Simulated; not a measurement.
# Cd2Se2, LC-ωPBE: a self-consistent calculation at fixed positions

Program: an electronic-structure code (development build), plane waves with its own PAW datasets. The cell is strained, with displaced atoms. It was generated, and needn't be a real material.

## Input

Lengths are in Å, energies in eV and positions fractional. Keys for the starting density, mixing and convergence are left out.

```yaml
crystal:
  lattice:
    - [4.292396, -0.012823, -0.008713]
    - [-2.157303, 3.73858, -0.024473]
    - [-0.014224, -0.054346, 7.003142]
  atoms:
    - { symbol: Cd, position: [0.324492, 0.662795, 0.999075] }
    - { symbol: Cd, position: [0.677156, 0.331997, 0.503666] }
    - { symbol: Se, position: [0.339683, 0.672326, 0.383562] }
    - { symbol: Se, position: [0.654848, 0.321419, 0.890716] }
kpoints:
  mp_grid: { grid: [3, 3, 2], shift: [0, 0, 0] }
magnetization:
  spin_polarized: false
scf:
  occupations: { method: fermi_dirac }
hamiltonian:
  pseudopotentials: { kind: paw }
  xc: lc_wpbe
basis:
  ecutwfc: 420
```

## Result

The hybrid ran on the mesh above. Its free energy and density were then corrected to a 5×5×3 mesh, by adding the change that a PBE run showed between the two meshes.

- Free energy: -27448.3363 eV per cell, -6862.0841 eV per atom (its zero depends on the PAW datasets)
- Valence electrons: 72
- k-points at the start of the run: 10
- Spin: not polarised

Electrons near each atom are the smooth valence density's integral over a sphere (radii in Å: Cd 1.40, Se 1.40). The spheres may overlap, only waves up to 11 Å⁻¹ are summed, and the values aren't ionic charges.

| Atom | Electrons |
|---|---|
| Cd 1 | 18.73 |
| Cd 2 | 18.70 |
| Se 3 | 15.16 |
| Se 4 | 15.17 |

Long-wave Fourier components of the smooth valence density, as its integral over the cell times exp(-iG·r), in electrons:

| h k l | d, Å | Re | Im |
|---|---|---|---|
| 0 0 1 | 7.003 | 0.43 | 0.01 |
| 0 1 0 | 3.732 | -26.6 | -0.47 |
| 1 -1 0 | 3.731 | -28.9 | 0.38 |
| 1 0 0 | 3.711 | -27.1 | -0.16 |
| 0 0 2 | 3.501 | 33.0 | 23.2 |
| 0 1 -1 | 3.315 | -14.0 | 8.63 |
| 1 -1 1 | 3.298 | 13.6 | 8.55 |
| 1 0 -1 | 3.295 | 12.3 | -10.6 |
| 1 -1 -1 | 3.287 | -12.9 | 8.67 |
| 0 1 1 | 3.272 | 13.4 | 9.05 |
| 1 0 1 | 3.264 | -13.3 | -10.9 |
| 0 1 -2 | 2.573 | -12.9 | 7.50 |
| 1 0 -2 | 2.561 | -13.2 | 11.1 |
| 1 -1 2 | 2.558 | -15.2 | -9.74 |

This state isn't known to be the ground state.
